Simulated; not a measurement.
# O8Ta2I2, PBE: a self-consistent calculation at fixed positions

Program: an electronic-structure code (development build), plane waves with its own PAW datasets. The cell is a known structure type with other elements put in, then strained and with its atoms displaced. It was generated, and needn't be a real material.

## Input

Lengths are in Å, energies in eV and positions fractional. Keys for the starting density, mixing and convergence are left out.

```yaml
crystal:
  lattice:
    - [5.297875, -0.060028, -0.02762]
    - [-0.071771, 6.298642, 0.093893]
    - [-0.170157, 0.085413, 5.387823]
  atoms:
    - { symbol: O, position: [0.233686, 0.122416, 0.595817] }
    - { symbol: O, position: [0.759968, 0.113605, 0.913371] }
    - { symbol: O, position: [0.753181, 0.881983, 0.368165] }
    - { symbol: O, position: [0.283595, 0.918644, 0.089134] }
    - { symbol: O, position: [0.298441, 0.421419, 0.041979] }
    - { symbol: O, position: [0.723458, 0.382818, 0.426875] }
    - { symbol: O, position: [0.718457, 0.600436, 0.935276] }
    - { symbol: O, position: [0.270715, 0.600325, 0.586813] }
    - { symbol: Ta, position: [0.464238, 0.668027, 0.254433] }
    - { symbol: Ta, position: [0.495339, 0.320224, 0.737851] }
    - { symbol: I, position: [0.991777, 0.193913, 0.229188] }
    - { symbol: I, position: [0.003595, 0.794146, 0.746227] }
kpoints:
  mp_grid: { grid: [4, 3, 4], shift: [0.5, 0.0, 0.5] }
magnetization:
  spin_polarized: false
scf:
  occupations: { method: fermi_dirac }
  lower_state_search: "off"
hamiltonian:
  pseudopotentials: { kind: paw }
  xc: pbe
basis:
  ecutwfc: 420
```

## Result

- Free energy: -39422.7258 eV per cell, -3285.2272 eV per atom (its zero depends on the PAW datasets)
- Energy extrapolated to zero smearing: -39422.6146 eV per cell
- Valence electrons: 108
- k-points at the start of the run: 24
- Spin: not polarised

Electrons near each atom are the smooth valence density's integral over a sphere (radii in Å: O 0.95, Ta 1.40, I 1.40). The spheres may overlap, only waves up to 11 Å⁻¹ are summed, and the values aren't ionic charges.

| Atom | Electrons |
|---|---|
| O 1 | 5.59 |
| O 2 | 5.57 |
| O 3 | 5.53 |
| O 4 | 5.54 |
| O 5 | 5.65 |
| O 6 | 5.59 |
| O 7 | 5.56 |
| O 8 | 5.65 |
| Ta 9 | 11.05 |
| Ta 10 | 11.10 |
| I 11 | 14.84 |
| I 12 | 14.85 |

Long-wave Fourier components of the smooth valence density, as its integral over the cell times exp(-iG·r), in electrons:

| h k l | d, Å | Re | Im |
|---|---|---|---|
| 0 1 0 | 6.295 | -1.57 | -0.83 |
| 0 0 1 | 5.385 | 2.32 | 0.20 |
| 1 0 0 | 5.293 | 3.57 | -1.76 |
| 0 1 1 | 4.155 | -4.35 | -2.89 |
| 1 -1 0 | 4.095 | 16.2 | 1.30 |
| 0 1 -1 | 4.032 | 6.56 | 1.76 |
| 1 1 0 | 4.009 | 20.1 | 1.40 |
| 1 0 -1 | 3.845 | -2.34 | -0.34 |
| 1 0 1 | 3.708 | 2.13 | 1.56 |
| 1 -1 -1 | 3.337 | -32.0 | 1.55 |
| 1 1 -1 | 3.228 | 30.5 | -0.16 |
| 1 1 1 | 3.203 | -30.4 | -3.60 |
| 1 -1 1 | 3.187 | 31.4 | 3.49 |
| 0 2 0 | 3.148 | -14.9 | -2.67 |

This state isn't known to be the ground state.
